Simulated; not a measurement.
# GdBr2, r2SCAN: a self-consistent calculation at fixed positions

Program: an electronic-structure code (development build), plane waves with its own PAW datasets. The cell is a known structure type with other elements put in, at an estimated volume. It was generated, and needn't be a real material.

## Input

Lengths are in Å, energies in eV and positions fractional. Keys for the starting density, mixing and convergence are left out.

```yaml
crystal:
  lattice:
    - [0.0, 3.453192, 3.453192]
    - [3.453192, 0.0, 3.453192]
    - [3.453192, 3.453192, 0.0]
  atoms:
    - { symbol: Gd, position: [0.0, 0.0, 0.0] }
    - { symbol: Br, position: [0.25, 0.25, 0.25] }
    - { symbol: Br, position: [0.75, 0.75, 0.75] }
kpoints:
  mp_grid: { grid: [5, 5, 5], shift: [0.0, 0.0, 0.0] }
magnetization:
  spin_polarized: false
scf:
  occupations: { method: fermi_dirac }
  lower_state_search: standard
hamiltonian:
  pseudopotentials: { kind: paw }
  xc: r2scan
basis:
  ecutwfc: 500
```

## Result

- Free energy: -14930.3848 eV per cell, -4976.7949 eV per atom (its zero depends on the PAW datasets)
- Energy extrapolated to zero smearing: -14930.3721 eV per cell
- Valence electrons: 32
- k-points at the start of the run: 63 (the crystal's symmetry wasn't imposed)
- Spin: not polarised

Electrons near each atom are the smooth valence density's integral over a sphere (radii in Å: Gd 1.40, Br 1.40). The spheres may overlap, only waves up to 11 Å⁻¹ are summed, and the values aren't ionic charges.

| Atom | Electrons |
|---|---|
| Gd 1 | 15.90 |
| Br 2 | 6.24 |
| Br 3 | 6.24 |

Long-wave Fourier components of the smooth valence density, as its integral over the cell times exp(-iG·r), in electrons:

| h k l | d, Å | Re | Im |
|---|---|---|---|
| 0 0 1 | 3.987 | 12.9 | 0.00 |
| 0 1 0 | 3.987 | 12.9 | 0.00 |
| 1 0 0 | 3.987 | 12.9 | 0.00 |
| 1 1 1 | 3.987 | 12.9 | 0.00 |
| 0 1 1 | 3.453 | 4.52 | 0.00 |
| 1 0 1 | 3.453 | 4.52 | 0.00 |
| 1 1 0 | 3.453 | 4.52 | 0.00 |
| 0 1 -1 | 2.442 | 12.4 | 0.00 |
| 1 0 -1 | 2.442 | 12.4 | 0.00 |
| 1 1 2 | 2.442 | 12.4 | 0.00 |
| 1 2 1 | 2.442 | 12.4 | 0.00 |
| 1 -1 0 | 2.442 | 12.4 | 0.00 |
| 2 1 1 | 2.442 | 12.4 | 0.00 |
| 1 1 -1 | 2.082 | 7.15 | 0.00 |

This state isn't known to be the ground state.
